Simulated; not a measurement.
# Sr4Zn4Sb6, a composed functional: a self-consistent calculation at fixed positions

Program: an electronic-structure code (development build), plane waves with its own PAW datasets. The cell is a known structure type with other elements put in, then strained and with its atoms displaced. It was generated, and needn't be a real material.

## Input

Lengths are in Å, energies in eV and positions fractional. Keys for the starting density, mixing and convergence are left out.

```yaml
crystal:
  lattice:
    - [0.006836, 4.307835, -0.018193]
    - [8.412531, -2.140957, 0.061361]
    - [-1.1316, 2.193281, -9.947199]
  atoms:
    - { symbol: Sr, position: [0.256459, 0.890682, 0.347032] }
    - { symbol: Sr, position: [0.729113, 0.121333, 0.653739] }
    - { symbol: Sr, position: [0.405665, 0.730432, 0.968431] }
    - { symbol: Sr, position: [0.588136, 0.272408, 0.041997] }
    - { symbol: Zn, position: [0.045809, 0.748274, 0.669089] }
    - { symbol: Zn, position: [0.989929, 0.236797, 0.305042] }
    - { symbol: Zn, position: [0.371804, 0.466969, 0.66764] }
    - { symbol: Zn, position: [0.631256, 0.534945, 0.334282] }
    - { symbol: Sb, position: [0.08127, 0.021816, 0.87034] }
    - { symbol: Sb, position: [0.938091, 0.964531, 0.14398] }
    - { symbol: Sb, position: [0.150683, 0.506574, 0.216997] }
    - { symbol: Sb, position: [0.855337, 0.494879, 0.784395] }
    - { symbol: Sb, position: [0.38707, 0.247908, 0.444257] }
    - { symbol: Sb, position: [0.621158, 0.762276, 0.547342] }
kpoints:
  mp_grid: { grid: [5, 2, 2], shift: [0.5, 0.0, 0.5] }
magnetization:
  spin_polarized: false
scf:
  occupations: { method: gaussian, width: 0.1894 }
  lower_state_search: "off"
hamiltonian:
  pseudopotentials: { kind: paw }
  xc: { exchange: r2scan, correlation: pbe }
basis:
  ecutwfc: 500
```

## Result

- Free energy: -66520.3103 eV per cell, -4751.4507 eV per atom (its zero depends on the PAW datasets)
- Energy extrapolated to zero smearing: -66520.3103 eV per cell
- Valence electrons: 178
- k-points at the start of the run: 10
- Spin: not polarised

Electrons near each atom are the smooth valence density's integral over a sphere (radii in Å: Sr 1.40, Zn 1.40, Sb 1.40). The spheres may overlap, only waves up to 11 Å⁻¹ are summed, and the values aren't ionic charges.

| Atom | Electrons |
|---|---|
| Sr 1 | 8.16 |
| Sr 2 | 8.11 |
| Sr 3 | 8.05 |
| Sr 4 | 8.03 |
| Zn 5 | 11.49 |
| Zn 6 | 11.52 |
| Zn 7 | 11.45 |
| Zn 8 | 11.48 |
| Sb 9 | 13.23 |
| Sb 10 | 13.32 |
| Sb 11 | 13.49 |
| Sb 12 | 13.49 |
| Sb 13 | 13.41 |
| Sb 14 | 13.44 |

Long-wave Fourier components of the smooth valence density, as its integral over the cell times exp(-iG·r), in electrons:

| h k l | d, Å | Re | Im |
|---|---|---|---|
| 0 0 1 | 9.931 | -16.1 | -2.84 |
| 0 1 0 | 8.356 | -9.70 | 0.95 |
| 0 1 -1 | 6.807 | 26.3 | 0.68 |
| 0 1 1 | 6.047 | -2.68 | -2.50 |
| 0 0 2 | 4.965 | -22.3 | -1.27 |
| 0 1 -2 | 4.512 | 7.31 | 2.10 |
| 0 2 0 | 4.178 | 8.79 | 1.11 |
| 1 -1 1 | 4.110 | 4.70 | -5.01 |
| 1 0 0 | 4.104 | 10.9 | -3.32 |
| 1 0 1 | 4.068 | 12.2 | -2.25 |
| 0 1 2 | 4.061 | 37.2 | 3.83 |
| 1 -1 0 | 4.048 | 20.3 | -2.43 |
| 0 2 -1 | 4.027 | 19.4 | -0.24 |
| 0 2 1 | 3.696 | 30.0 | 1.21 |

This state isn't known to be the ground state.
